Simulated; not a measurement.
# Zr2F3, PBE: a self-consistent calculation at fixed positions

Program: an electronic-structure code (development build), plane waves with its own PAW datasets. The cell is a known structure type with other elements put in, at an estimated volume. It was generated, and needn't be a real material.

## Input

Lengths are in Å, energies in eV and positions fractional. Keys for the starting density, mixing and convergence are left out.

```yaml
crystal:
  lattice:
    - [3.151225, 0.0, 0.0]
    - [-1.575612, 2.729042, 0.0]
    - [-1.575612, 0.909681, 7.404762]
  atoms:
    - { symbol: Zr, position: [0.6, 0.4, 0.8] }
    - { symbol: Zr, position: [0.4, 0.6, 0.2] }
    - { symbol: F, position: [0.789, 0.211, 0.367] }
    - { symbol: F, position: [0.211, 0.789, 0.633] }
    - { symbol: F, position: [0.0, 0.0, 0.0] }
kpoints:
  mp_grid: { grid: [7, 7, 3], shift: [0.5, 0.5, 0.5] }
magnetization:
  spin_polarized: false
scf:
  occupations: { method: fermi_dirac }
  lower_state_search: "off"
hamiltonian:
  pseudopotentials: { kind: paw }
  xc: pbe
basis:
  ecutwfc: 420
```

## Result

- Free energy: -10794.3901 eV per cell, -2158.8780 eV per atom (its zero depends on the PAW datasets)
- Energy extrapolated to zero smearing: -10794.3523 eV per cell
- Valence electrons: 45
- k-points at the start of the run: 44
- Spin: not polarised

Electrons near each atom are the smooth valence density's integral over a sphere (radii in Å: Zr 1.40, F 0.96). The spheres may overlap, only waves up to 11 Å⁻¹ are summed, and the values aren't ionic charges.

| Atom | Electrons |
|---|---|
| Zr 1 | 10.30 |
| Zr 2 | 10.30 |
| F 3 | 6.76 |
| F 4 | 6.76 |
| F 5 | 6.79 |

Long-wave Fourier components of the smooth valence density, as its integral over the cell times exp(-iG·r), in electrons:

| h k l | d, Å | Re | Im |
|---|---|---|---|
| 0 0 1 | 7.405 | 4.16 | 0.00 |
| 0 0 2 | 3.702 | -7.26 | 0.00 |
| 0 1 0 | 2.709 | -0.84 | 0.00 |
| 1 0 0 | 2.709 | -0.84 | 0.00 |
| 1 -1 -1 | 2.709 | -0.84 | 0.00 |
| 0 1 1 | 2.650 | -0.91 | 0.00 |
| 1 0 -1 | 2.650 | -0.91 | 0.00 |
| 1 -1 0 | 2.650 | -0.91 | 0.00 |
| 0 0 3 | 2.468 | 4.73 | 0.00 |
| 0 1 -1 | 2.449 | 2.66 | 0.00 |
| 1 0 1 | 2.449 | 2.66 | 0.00 |
| 1 -1 -2 | 2.449 | 2.66 | 0.00 |
| 0 1 2 | 2.325 | 21.5 | 0.00 |
| 1 0 -2 | 2.325 | 21.5 | 0.00 |

This state isn't known to be the ground state.
